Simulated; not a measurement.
# W2PrClO4, PBE: a self-consistent calculation at fixed positions

Program: an electronic-structure code (development build), plane waves with its own PAW datasets. The cell is a known structure type with other elements put in, then strained and with its atoms displaced. It was generated, and needn't be a real material.

## Input

Lengths are in Å, energies in eV and positions fractional. Keys for the starting density, mixing and convergence are left out.

```yaml
crystal:
  lattice:
    - [3.767835, -0.051434, 0.03985]
    - [-0.051434, 3.632121, -0.053657]
    - [0.093423, -0.125792, 8.53424]
  atoms:
    - { symbol: W, position: [0.503306, 0.492797, 0.724131] }
    - { symbol: W, position: [0.482457, 0.491962, 0.275387] }
    - { symbol: Pr, position: [0.021054, 0.006768, 0.003225] }
    - { symbol: Cl, position: [0.000883, 0.998891, 0.498786] }
    - { symbol: O, position: [0.501938, 0.986025, 0.832372] }
    - { symbol: O, position: [0.004312, 0.506326, 0.840654] }
    - { symbol: O, position: [0.501102, 0.981401, 0.161901] }
    - { symbol: O, position: [0.997749, 0.508704, 0.164429] }
kpoints:
  mp_grid: { grid: [5, 5, 2], shift: [0.5, 0.5, 0.5] }
magnetization:
  spin_polarized: false
scf:
  occupations: { method: fermi_dirac }
  lower_state_search: "off"
hamiltonian:
  pseudopotentials: { kind: paw }
  xc: pbe
basis:
  ecutwfc: 420
```

## Result

- Free energy: -31053.5603 eV per cell, -3881.6950 eV per atom (its zero depends on the PAW datasets)
- Energy extrapolated to zero smearing: -31053.3172 eV per cell
- Valence electrons: 72
- k-points at the start of the run: 25
- Spin: not polarised

Electrons near each atom are the smooth valence density's integral over a sphere (radii in Å: W 1.40, Pr 1.40, Cl 1.28, O 0.95). The spheres may overlap, only waves up to 11 Å⁻¹ are summed, and the values aren't ionic charges.

| Atom | Electrons |
|---|---|
| W 1 | 12.36 |
| W 2 | 12.35 |
| Pr 3 | 10.75 |
| Cl 4 | 6.11 |
| O 5 | 5.78 |
| O 6 | 5.75 |
| O 7 | 5.78 |
| O 8 | 5.76 |

Long-wave Fourier components of the smooth valence density, as its integral over the cell times exp(-iG·r), in electrons:

| h k l | d, Å | Re | Im |
|---|---|---|---|
| 0 0 1 | 8.530 | 13.0 | -0.28 |
| 0 0 2 | 4.265 | -14.8 | -0.34 |
| 1 0 0 | 3.766 | -6.08 | -1.79 |
| 0 1 0 | 3.630 | -6.02 | 0.36 |
| 1 0 1 | 3.472 | 4.46 | -1.13 |
| 1 0 -1 | 3.419 | 6.27 | -0.37 |
| 0 1 -1 | 3.376 | 4.86 | 0.51 |
| 0 1 1 | 3.306 | 4.97 | 0.54 |
| 1 0 2 | 2.853 | 22.0 | 0.01 |
| 0 0 3 | 2.843 | -9.27 | -0.42 |
| 0 1 -2 | 2.805 | 20.5 | 0.19 |
| 1 0 -2 | 2.794 | 20.6 | -0.31 |
| 0 1 2 | 2.725 | 20.0 | -0.56 |
| 1 -1 0 | 2.650 | 3.88 | 0.11 |

This state isn't known to be the ground state.
